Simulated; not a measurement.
# Re, PBE: a self-consistent calculation at fixed positions

Program: an electronic-structure code (development build), plane waves with its own PAW datasets. The system is an isolated atom, molecule or cluster in a periodic box.

## Input

Lengths are in Å, energies in eV and positions fractional. Keys for the starting density, mixing and convergence are left out.

```yaml
crystal:
  lattice:
    - [10.76759, 0.0, 0.0]
    - [0.0, 10.676056, 0.0]
    - [0.0, 0.0, 10.988996]
  atoms:
    - { symbol: Re, position: [0.5, 0.5, 0.5], spin: -0.54 }
kpoints:
  mp_grid: { grid: [1, 1, 1], shift: [0.0, 0.0, 0.0] }
magnetization:
  spin_polarized: true
scf:
  occupations: { method: fermi_dirac }
hamiltonian:
  pseudopotentials: { kind: paw }
  xc: pbe
basis:
  ecutwfc: 420
```

## Result

- Free energy: -10860.2374 eV per cell, -10860.2374 eV per atom (its zero depends on the PAW datasets)
- Valence electrons: 15
- Spin: collinear
- Total spin moment of the cell: about -5.0 μB

Electrons near each atom are the smooth valence density's integral over a sphere (radii in Å: Re 1.40). The spheres may overlap, only waves up to 11 Å⁻¹ are summed, and the values aren't ionic charges. The spin moments are the program's own, from other spheres that don't overlap.

| Atom | Electrons | Spin moment, μB |
|---|---|---|
| Re 1 | 12.91 | -5.00 |

Long-wave Fourier components of the smooth valence density, as its integral over the cell times exp(-iG·r), in electrons:

| h k l | d, Å | Re | Im |
|---|---|---|---|
| 0 0 1 | 10.989 | -14.2 | 0.00 |
| 1 0 0 | 10.768 | -14.2 | 0.00 |
| 0 1 0 | 10.676 | -14.1 | 0.00 |
| 1 0 1 | 7.691 | 13.4 | 0.00 |
| 1 0 -1 | 7.691 | 13.4 | 0.00 |
| 0 1 1 | 7.657 | 13.4 | 0.00 |
| 0 1 -1 | 7.657 | 13.4 | 0.00 |
| 1 1 0 | 7.581 | 13.4 | 0.00 |
| 1 -1 0 | 7.581 | 13.4 | 0.00 |
| 1 1 1 | 6.240 | -12.7 | 0.00 |
| 1 1 -1 | 6.240 | -12.7 | 0.00 |
| 1 -1 1 | 6.240 | -12.7 | 0.00 |
| 1 -1 -1 | 6.240 | -12.7 | 0.00 |
| 0 0 2 | 5.495 | 12.2 | 0.00 |

This state isn't known to be the ground state.
